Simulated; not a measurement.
# Na4Cd2In2, PBE0: a self-consistent calculation at fixed positions

Program: an electronic-structure code (development build), plane waves with its own PAW datasets. The cell is a known structure type with other elements put in, then strained and with its atoms displaced. It was generated, and needn't be a real material.

## Input

Lengths are in Å, energies in eV and positions fractional. Keys for the starting density, mixing and convergence are left out.

```yaml
crystal:
  lattice:
    - [4.843256, -0.040813, 0.028763]
    - [-2.456973, 4.40272, -0.032308]
    - [0.058282, -0.041943, 10.380628]
  atoms:
    - { symbol: Na, position: [0.320378, 0.733895, 0.411682] }
    - { symbol: Na, position: [0.705208, 0.386257, 0.920254] }
    - { symbol: Na, position: [0.344724, 0.682673, 0.053942] }
    - { symbol: Na, position: [0.690059, 0.430521, 0.554553] }
    - { symbol: Cd, position: [0.000643, 0.050778, 0.256951] }
    - { symbol: Cd, position: [0.999113, 0.98898, 0.759377] }
    - { symbol: In, position: [0.31458, 0.680145, 0.720395] }
    - { symbol: In, position: [0.681355, 0.382887, 0.288798] }
kpoints:
  mp_grid: { grid: [3, 3, 1], shift: [0, 0, 0] }
magnetization:
  spin_polarized: false
scf:
  occupations: { method: cold, width: 0.0205 }
hamiltonian:
  pseudopotentials: { kind: paw }
  xc: pbe0
basis:
  ecutwfc: 420
```

## Result

The hybrid ran on the mesh above. Its free energy and density were then corrected to a 4×4×2 mesh, by adding the change that a PBE run showed between the two meshes.

- Free energy: -33663.7801 eV per cell, -4207.9725 eV per atom (its zero depends on the PAW datasets)
- Valence electrons: 102
- k-points at the start of the run: 5
- Spin: not polarised

Electrons near each atom are the smooth valence density's integral over a sphere (radii in Å: Na 1.40, Cd 1.40, In 1.40). The spheres may overlap, only waves up to 11 Å⁻¹ are summed, and the values aren't ionic charges.

| Atom | Electrons |
|---|---|
| Na 1 | 8.33 |
| Na 2 | 8.26 |
| Na 3 | 8.22 |
| Na 4 | 8.34 |
| Cd 5 | 18.74 |
| Cd 6 | 18.74 |
| In 7 | 11.48 |
| In 8 | 11.50 |

Long-wave Fourier components of the smooth valence density, as its integral over the cell times exp(-iG·r), in electrons:

| h k l | d, Å | Re | Im |
|---|---|---|---|
| 0 0 1 | 10.380 | -4.75 | -0.23 |
| 0 0 2 | 5.190 | -33.7 | 8.42 |
| 0 1 0 | 4.382 | 3.99 | 4.55 |
| 1 -1 0 | 4.268 | 8.28 | -2.03 |
| 1 0 0 | 4.209 | 12.2 | 1.10 |
| 0 1 -1 | 4.048 | 13.0 | -1.02 |
| 0 1 1 | 4.025 | -9.13 | -0.91 |
| 1 -1 1 | 3.967 | 1.67 | 4.62 |
| 1 -1 -1 | 3.928 | 1.31 | 3.94 |
| 1 0 1 | 3.909 | 6.55 | 0.49 |
| 1 0 -1 | 3.893 | -3.73 | -2.06 |
| 0 0 3 | 3.460 | 10.6 | -0.71 |
| 0 1 -2 | 3.361 | -34.8 | 2.68 |
| 0 1 2 | 3.335 | -24.0 | 6.70 |

This state isn't known to be the ground state.
